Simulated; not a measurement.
# Pd6Pb4As2, a composed functional: a self-consistent calculation at fixed positions

Program: an electronic-structure code (development build), plane waves with its own PAW datasets. The cell is disordered. It was generated, and needn't be a real material.

## Input

Lengths are in Å, energies in eV and positions fractional. Keys for the starting density, mixing and convergence are left out.

```yaml
crystal:
  lattice:
    - [6.702314, 0.930811, -0.12824]
    - [-0.169905, 5.87382, 0.443919]
    - [-0.336239, -1.220613, 6.183243]
  atoms:
    - { symbol: Pd, position: [0.513237, 0.203458, 0.200022] }
    - { symbol: Pd, position: [0.756718, 0.895704, 0.9478] }
    - { symbol: Pb, position: [0.456266, 0.730449, 0.170073] }
    - { symbol: Pb, position: [0.342207, 0.121387, 0.621871] }
    - { symbol: Pb, position: [0.160944, 0.44935, 0.339521] }
    - { symbol: Pb, position: [0.805404, 0.439335, 0.052065] }
    - { symbol: As, position: [0.487136, 0.525682, 0.766705] }
    - { symbol: As, position: [0.984148, 0.138312, 0.762511] }
    - { symbol: Pd, position: [0.714896, 0.932403, 0.50111] }
    - { symbol: Pd, position: [0.117679, 0.629615, 0.884121] }
    - { symbol: Pd, position: [0.803308, 0.468873, 0.540524] }
    - { symbol: Pd, position: [0.056309, 0.93504, 0.291684] }
kpoints:
  mp_grid: { grid: [3, 3, 3], shift: [0.0, 0.0, 0.5] }
magnetization:
  spin_polarized: false
scf:
  occupations: { method: fermi_dirac }
  lower_state_search: "off"
hamiltonian:
  pseudopotentials: { kind: paw }
  xc: { exchange: { rpw86: 0.68, pbe: 0.32 }, correlation: lda }
basis:
  ecutwfc: 420
```

## Result

- Free energy: -100400.7296 eV per cell, -8366.7275 eV per atom (its zero depends on the PAW datasets)
- Energy extrapolated to zero smearing: -100400.6289 eV per cell
- Valence electrons: 194
- k-points at the start of the run: 14
- Spin: not polarised

Electrons near each atom are the smooth valence density's integral over a sphere (radii in Å: Pd 1.40, Pb 1.40, As 1.40). The spheres may overlap, only waves up to 11 Å⁻¹ are summed, and the values aren't ionic charges.

| Atom | Electrons |
|---|---|
| Pd 1 | 17.29 |
| Pd 2 | 17.32 |
| Pb 3 | 12.22 |
| Pb 4 | 12.17 |
| Pb 5 | 12.16 |
| Pb 6 | 12.27 |
| As 7 | 14.15 |
| As 8 | 14.10 |
| Pd 9 | 17.30 |
| Pd 10 | 17.26 |
| Pd 11 | 17.26 |
| Pd 12 | 17.22 |

Long-wave Fourier components of the smooth valence density, as its integral over the cell times exp(-iG·r), in electrons:

| h k l | d, Å | Re | Im |
|---|---|---|---|
| 1 0 0 | 6.704 | 5.94 | 20.5 |
| 0 0 1 | 6.244 | 0.89 | 0.01 |
| 0 1 0 | 5.825 | 0.59 | 3.46 |
| 1 0 -1 | 4.780 | 5.12 | -9.35 |
| 1 1 0 | 4.624 | -0.47 | 14.3 |
| 0 1 -1 | 4.509 | -8.71 | 25.2 |
| 1 0 1 | 4.384 | -7.86 | 7.06 |
| 1 -1 0 | 4.200 | 5.48 | 3.34 |
| 0 1 1 | 4.047 | -7.97 | 3.92 |
| 1 1 -1 | 4.005 | 3.39 | 9.45 |
| 1 -1 1 | 3.524 | -19.8 | 16.7 |
| 1 1 1 | 3.482 | 20.0 | 13.9 |
| 1 -1 -1 | 3.447 | 7.01 | -4.42 |
| 2 0 0 | 3.352 | 4.24 | -5.83 |

This state isn't known to be the ground state.
